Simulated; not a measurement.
# O4Sc2Rb2, r2SCAN: a self-consistent calculation at fixed positions

Program: an electronic-structure code (development build), plane waves with its own PAW datasets. The cell is a slab in vacuum. It was generated, and needn't be a real material.

## Input

Lengths are in Å, energies in eV and positions fractional. Keys for the starting density, mixing and convergence are left out.

```yaml
crystal:
  lattice:
    - [3.401953, 0.0, 0.0]
    - [-0.028707, 12.87994, 0.0]
    - [0.0, 0.0, 15.709981]
  atoms:
    - { symbol: O, position: [0.42683, 0.085889, 0.090756] }
    - { symbol: O, position: [0.913427, 0.588388, 0.148371] }
    - { symbol: O, position: [0.397379, 0.418133, 0.089519] }
    - { symbol: O, position: [0.914849, 0.923995, 0.150024] }
    - { symbol: Sc, position: [0.915488, 0.005232, 0.034545] }
    - { symbol: Sc, position: [0.909876, 0.505804, 0.030379] }
    - { symbol: Rb, position: [0.916878, 0.253361, 0.149092] }
    - { symbol: Rb, position: [0.407954, 0.747768, 0.090875] }
kpoints:
  mp_grid: { grid: [5, 2, 1], shift: [0.5, 0.0, 0.0] }
magnetization:
  spin_polarized: false
scf:
  occupations: { method: fermi_dirac }
  lower_state_search: "off"
hamiltonian:
  pseudopotentials: { kind: paw }
  xc: r2scan
basis:
  ecutwfc: 500
```

## Result

- Free energy: -13110.5919 eV per cell, -1638.8240 eV per atom (its zero depends on the PAW datasets)
- Energy extrapolated to zero smearing: -13110.4837 eV per cell
- Valence electrons: 64
- k-points at the start of the run: 6
- Spin: not polarised

Electrons near each atom are the smooth valence density's integral over a sphere (radii in Å: O 0.95, Sc 1.40, Rb 1.40). The spheres may overlap, only waves up to 11 Å⁻¹ are summed, and the values aren't ionic charges.

| Atom | Electrons |
|---|---|
| O 1 | 5.54 |
| O 2 | 5.42 |
| O 3 | 5.51 |
| O 4 | 5.41 |
| Sc 5 | 9.56 |
| Sc 6 | 9.46 |
| Rb 7 | 7.47 |
| Rb 8 | 7.49 |

Long-wave Fourier components of the smooth valence density, as the integral over the cell of the density times exp(-iG·r), in electrons:

| h k l | d, Å | Re | Im |
|---|---|---|---|
| 0 0 1 | 15.710 | 50.4 | -32.3 |
| 0 1 0 | 12.880 | -0.15 | 0.06 |
| 0 1 1 | 9.960 | -0.74 | 0.11 |
| 0 1 -1 | 9.960 | 0.21 | 0.67 |
| 0 0 2 | 7.855 | 20.0 | -44.6 |
| 0 1 2 | 6.706 | -0.68 | 0.47 |
| 0 1 -2 | 6.706 | -0.27 | 1.19 |
| 0 2 0 | 6.440 | 15.8 | -1.80 |
| 0 2 1 | 5.959 | 15.2 | -3.97 |
| 0 2 -1 | 5.959 | 16.3 | 0.71 |
| 0 0 3 | 5.237 | -5.49 | -33.9 |
| 0 2 2 | 4.980 | 14.0 | -6.50 |
| 0 2 -2 | 4.980 | 16.0 | 4.15 |
| 0 1 3 | 4.851 | -0.21 | 0.35 |

This state isn't known to be the ground state.
